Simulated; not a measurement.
# OCNH, HSE06: a self-consistent calculation at fixed positions

Program: an electronic-structure code (development build), plane waves with its own PAW datasets. The system is an isolated atom, molecule or cluster in a periodic box.

## Input

Lengths are in Å, energies in eV and positions fractional. Keys for the starting density, mixing and convergence are left out.

```yaml
crystal:
  lattice:
    - [12.93266, 0.0, 0.0]
    - [0.0, 12.652459, 0.0]
    - [0.0, 0.0, 12.18403]
  atoms:
    - { symbol: O, position: [0.582453506, 0.426793478, 0.556797968] }
    - { symbol: C, position: [0.520737058, 0.493233446, 0.539001236] }
    - { symbol: "N", position: [0.450956932, 0.567042235, 0.520683654] }
    - { symbol: H, position: [0.417546494, 0.573206522, 0.443202032] }
kpoints:
  mp_grid: { grid: [1, 1, 1], shift: [0, 0, 0] }
magnetization:
  spin_polarized: true
scf:
  occupations: { method: fermi_dirac }
hamiltonian:
  pseudopotentials: { kind: paw }
  xc: hse06
total_charge: -1
basis:
  ecutwfc: 420
```

## Result

- Free energy: -1217.7225 eV per cell, -304.4306 eV per atom (its zero depends on the PAW datasets)
- Valence electrons: 17
- k-points at the start of the run: 1
- Spin: collinear, with every site's spin moment under 0.01 μB

Electrons near each atom are the smooth valence density's integral over a sphere (radii in Å: O 0.95, C 1.06, N 1.02, H 0.66). The spheres may overlap, only waves up to 11 Å⁻¹ are summed, and the values aren't ionic charges.

| Atom | Electrons |
|---|---|
| O 1 | 5.97 |
| C 2 | 5.20 |
| N 3 | 5.29 |
| H 4 | 0.88 |

Long-wave Fourier components of the smooth valence density, as its integral over the cell times exp(-iG·r), in electrons:

| h k l | d, Å | Re | Im |
|---|---|---|---|
| 1 0 0 | 12.933 | -14.5 | 1.43 |
| 0 1 0 | 12.652 | -14.5 | -0.33 |
| 0 0 1 | 12.184 | -15.0 | 3.27 |
| 1 1 0 | 9.044 | 15.2 | -1.17 |
| 1 -1 0 | 9.044 | 10.9 | -1.46 |
| 1 0 1 | 8.868 | 12.5 | -4.32 |
| 1 0 -1 | 8.868 | 14.6 | 1.71 |
| 0 1 1 | 8.776 | 14.3 | -2.80 |
| 0 1 -1 | 8.776 | 12.7 | 3.27 |
| 1 1 1 | 7.262 | -13.9 | 4.33 |
| 1 1 -1 | 7.262 | -14.5 | -2.10 |
| 1 -1 1 | 7.262 | -8.64 | 3.47 |
| 1 -1 -1 | 7.262 | -11.8 | -1.03 |
| 2 0 0 | 6.466 | 10.3 | -2.33 |

This state isn't known to be the ground state.
